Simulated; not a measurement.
# OsCl2, a composed functional: a self-consistent calculation at fixed positions

Program: an electronic-structure code (development build), plane waves with its own PAW datasets. The cell is a known structure type with other elements put in, then strained and with its atoms displaced. It was generated, and needn't be a real material.

## Input

Lengths are in Å, energies in eV and positions fractional. Keys for the starting density, mixing and convergence are left out.

```yaml
crystal:
  lattice:
    - [3.743065, 0.056976, -0.160358]
    - [-1.82219, 3.162356, 0.071428]
    - [-0.288295, -2.14332, 5.903176]
  atoms:
    - { symbol: Os, position: [0.98646, 0.997626, 0.01789] }
    - { symbol: Cl, position: [0.214305, 0.502869, 0.751159] }
    - { symbol: Cl, position: [0.759568, 0.542796, 0.288124] }
kpoints:
  mp_grid: { grid: [6, 6, 3], shift: [0.5, 0.5, 0.5] }
magnetization:
  spin_polarized: false
scf:
  occupations: { method: fermi_dirac }
  lower_state_search: "off"
hamiltonian:
  pseudopotentials: { kind: paw }
  xc: { exchange: { rpbe: 0.38, b88: 0.62 }, correlation: pbesol }
basis:
  ecutwfc: 420
```

## Result

- Free energy: -13598.9373 eV per cell, -4532.9791 eV per atom (its zero depends on the PAW datasets)
- Energy extrapolated to zero smearing: -13598.9014 eV per cell
- Valence electrons: 30
- k-points at the start of the run: 54
- Spin: not polarised

Electrons near each atom are the smooth valence density's integral over a sphere (radii in Å: Os 1.40, Cl 1.28). The spheres may overlap, only waves up to 11 Å⁻¹ are summed, and the values aren't ionic charges.

| Atom | Electrons |
|---|---|
| Os 1 | 14.33 |
| Cl 2 | 6.13 |
| Cl 3 | 6.13 |

Long-wave Fourier components of the smooth valence density, as its integral over the cell times exp(-iG·r), in electrons:

| h k l | d, Å | Re | Im |
|---|---|---|---|
| 0 0 1 | 5.881 | 12.1 | -1.36 |
| 1 -1 0 | 3.168 | 9.38 | 0.63 |
| 1 0 0 | 3.167 | 10.5 | 0.90 |
| 1 0 -1 | 3.141 | 2.12 | 0.36 |
| 0 1 -1 | 3.141 | 9.30 | 1.20 |
| 0 1 0 | 2.996 | 2.29 | 1.14 |
| 0 0 2 | 2.941 | 2.38 | -0.39 |
| 1 -1 1 | 2.925 | 2.27 | -1.07 |
| 1 -1 -1 | 2.671 | 13.1 | 3.36 |
| 0 1 -2 | 2.589 | 12.7 | 2.38 |
| 1 0 1 | 2.532 | 12.4 | -0.41 |
| 1 0 -2 | 2.494 | 7.42 | 2.38 |
| 0 1 1 | 2.362 | 7.80 | -0.93 |
| 1 -1 2 | 2.282 | 7.38 | -1.03 |

This state isn't known to be the ground state.
